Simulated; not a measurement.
# Ag4Si4Gd2, r2SCAN: a self-consistent calculation at fixed positions

Program: an electronic-structure code (development build), plane waves with its own PAW datasets. The cell is a known structure type with other elements put in, at an estimated volume. It was generated, and needn't be a real material.

## Input

Lengths are in Å, energies in eV and positions fractional. Keys for the starting density, mixing and convergence are left out.

```yaml
crystal:
  lattice:
    - [4.355403, 0.0, 0.0]
    - [0.0, 4.355403, 0.0]
    - [0.0, 0.0, 10.217445]
  atoms:
    - { symbol: Ag, position: [0.0, 0.0, 0.0] }
    - { symbol: Ag, position: [0.5, 0.5, 0.0] }
    - { symbol: Si, position: [0.0, 0.0, 0.5] }
    - { symbol: Si, position: [0.5, 0.5, 0.5] }
    - { symbol: Ag, position: [0.0, 0.5, 0.376] }
    - { symbol: Ag, position: [0.5, 0.0, 0.624] }
    - { symbol: Si, position: [0.0, 0.5, 0.131] }
    - { symbol: Si, position: [0.5, 0.0, 0.869] }
    - { symbol: Gd, position: [0.0, 0.5, 0.744] }
    - { symbol: Gd, position: [0.5, 0.0, 0.256] }
kpoints:
  mp_grid: { grid: [4, 4, 2], shift: [0.0, 0.0, 0.5] }
magnetization:
  spin_polarized: false
scf:
  occupations: { method: fermi_dirac, width: 0.0263 }
  lower_state_search: standard
hamiltonian:
  pseudopotentials: { kind: paw }
  xc: r2scan
basis:
  ecutwfc: 500
```

## Result

- Free energy: -51651.1483 eV per cell, -5165.1148 eV per atom (its zero depends on the PAW datasets)
- Energy extrapolated to zero smearing: -51651.1407 eV per cell
- Valence electrons: 128
- k-points at the start of the run: 16 (the crystal's symmetry wasn't imposed)
- Spin: not polarised

Electrons near each atom are the smooth valence density's integral over a sphere (radii in Å: Ag 1.40, Si 1.40, Gd 1.40). The spheres may overlap, only waves up to 11 Å⁻¹ are summed, and the values aren't ionic charges.

| Atom | Electrons |
|---|---|
| Ag 1 | 18.29 |
| Ag 2 | 18.29 |
| Si 3 | 3.37 |
| Si 4 | 3.37 |
| Ag 5 | 18.44 |
| Ag 6 | 18.44 |
| Si 7 | 3.40 |
| Si 8 | 3.40 |
| Gd 9 | 15.76 |
| Gd 10 | 15.76 |

Long-wave Fourier components of the smooth valence density, as its integral over the cell times exp(-iG·r), in electrons:

| h k l | d, Å | Re | Im |
|---|---|---|---|
| 0 0 1 | 10.217 | 6.99 | 0.00 |
| 0 0 2 | 5.109 | 8.91 | 0.00 |
| 0 1 1 | 4.007 | 0.00 | -1.80 |
| 0 1 -1 | 4.007 | 0.00 | 1.80 |
| 1 0 1 | 4.007 | 0.00 | 1.80 |
| 1 0 -1 | 4.007 | 0.00 | -1.80 |
| 0 0 3 | 3.406 | 43.9 | 0.00 |
| 0 1 2 | 3.314 | 0.00 | -22.5 |
| 0 1 -2 | 3.314 | 0.00 | 22.5 |
| 1 0 2 | 3.314 | 0.00 | 22.5 |
| 1 0 -2 | 3.314 | 0.00 | -22.5 |
| 1 1 0 | 3.080 | -21.3 | 0.00 |
| 1 -1 0 | 3.080 | -21.3 | 0.00 |
| 1 1 1 | 2.949 | 40.0 | 0.00 |

This state isn't known to be the ground state.
